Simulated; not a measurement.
# Au2O5NH3, a composed functional: a self-consistent calculation at fixed positions

Program: an electronic-structure code (development build), plane waves with its own PAW datasets. The cell is a crystal's, with a point defect. It was generated, and needn't be a real material.

## Input

Lengths are in Å, energies in eV and positions fractional. Keys for the starting density, mixing and convergence are left out.

```yaml
crystal:
  lattice:
    - [3.159342, 5.486589, -0.011874]
    - [-3.165647, 5.49023, -0.003211]
    - [-0.004668, -0.004693, 3.41578]
  atoms:
    - { symbol: Au, position: [0.665416, 0.672143, 0.02558] }
    - { symbol: Au, position: [0.319626, 0.341205, 0.979632] }
    - { symbol: O, position: [0.008028, 0.196152, 0.012661] }
    - { symbol: O, position: [0.188127, 0.819247, 0.997137] }
    - { symbol: O, position: [0.799391, 0.001991, 0.989951] }
    - { symbol: "N", position: [0.998069, 0.990435, 0.993875] }
    - { symbol: O, position: [0.463513, 0.994802, 0.493686] }
    - { symbol: O, position: [0.550859, 0.447977, 0.522666] }
    - { symbol: H, position: [0.304958, 0.006806, 0.490414] }
    - { symbol: H, position: [0.006418, 0.688317, 0.498297] }
    - { symbol: H, position: [0.69921, 0.298054, 0.507697] }
kpoints:
  mp_grid: { grid: [4, 4, 5], shift: [0.0, 0.0, 0.5] }
magnetization:
  spin_polarized: false
scf:
  occupations: { method: gaussian, width: 0.0528 }
  lower_state_search: "off"
hamiltonian:
  pseudopotentials: { kind: paw }
  xc:
    exchange: { pbe: { weight: 1.0, kappa: 0.929, mu: 0.152 } }
    correlation: lda
total_charge: -1
basis:
  ecutwfc: 420
```

## Result

- Free energy: -29532.2943 eV per cell, -2684.7540 eV per atom (its zero depends on the PAW datasets)
- Energy extrapolated to zero smearing: -29532.2907 eV per cell
- Valence electrons: 77
- k-points at the start of the run: 42
- Spin: not polarised

Electrons near each atom are the smooth valence density's integral over a sphere (radii in Å: Au 1.40, O 0.95, N 1.02, H 0.66). The spheres may overlap, only waves up to 11 Å⁻¹ are summed, and the values aren't ionic charges.

| Atom | Electrons |
|---|---|
| Au 1 | 17.60 |
| Au 2 | 17.58 |
| O 3 | 5.88 |
| O 4 | 6.27 |
| O 5 | 6.07 |
| N 6 | 7.09 |
| O 7 | 5.76 |
| O 8 | 5.78 |
| H 9 | 1.08 |
| H 10 | 0.51 |
| H 11 | 1.14 |

Long-wave Fourier components of the smooth valence density, as its integral over the cell times exp(-iG·r), in electrons:

| h k l | d, Å | Re | Im |
|---|---|---|---|
| 1 1 0 | 5.488 | -3.94 | -1.39 |
| 0 1 0 | 5.483 | -2.32 | -0.93 |
| 1 0 0 | 5.478 | -12.1 | -0.32 |
| 0 0 1 | 3.416 | 31.8 | 0.19 |
| 1 2 0 | 3.169 | 17.7 | 0.70 |
| 2 1 0 | 3.166 | 25.2 | 0.68 |
| 1 -1 0 | 3.163 | 25.6 | 2.09 |
| 1 1 -1 | 2.904 | 1.19 | -0.29 |
| 1 0 -1 | 2.903 | 5.37 | -0.74 |
| 0 1 1 | 2.901 | 1.36 | 1.17 |
| 0 1 -1 | 2.898 | -3.98 | 1.99 |
| 1 1 1 | 2.896 | -5.72 | 2.05 |
| 1 0 1 | 2.893 | 10.2 | -1.19 |
| 2 2 0 | 2.744 | -2.15 | 2.25 |

This state isn't known to be the ground state.
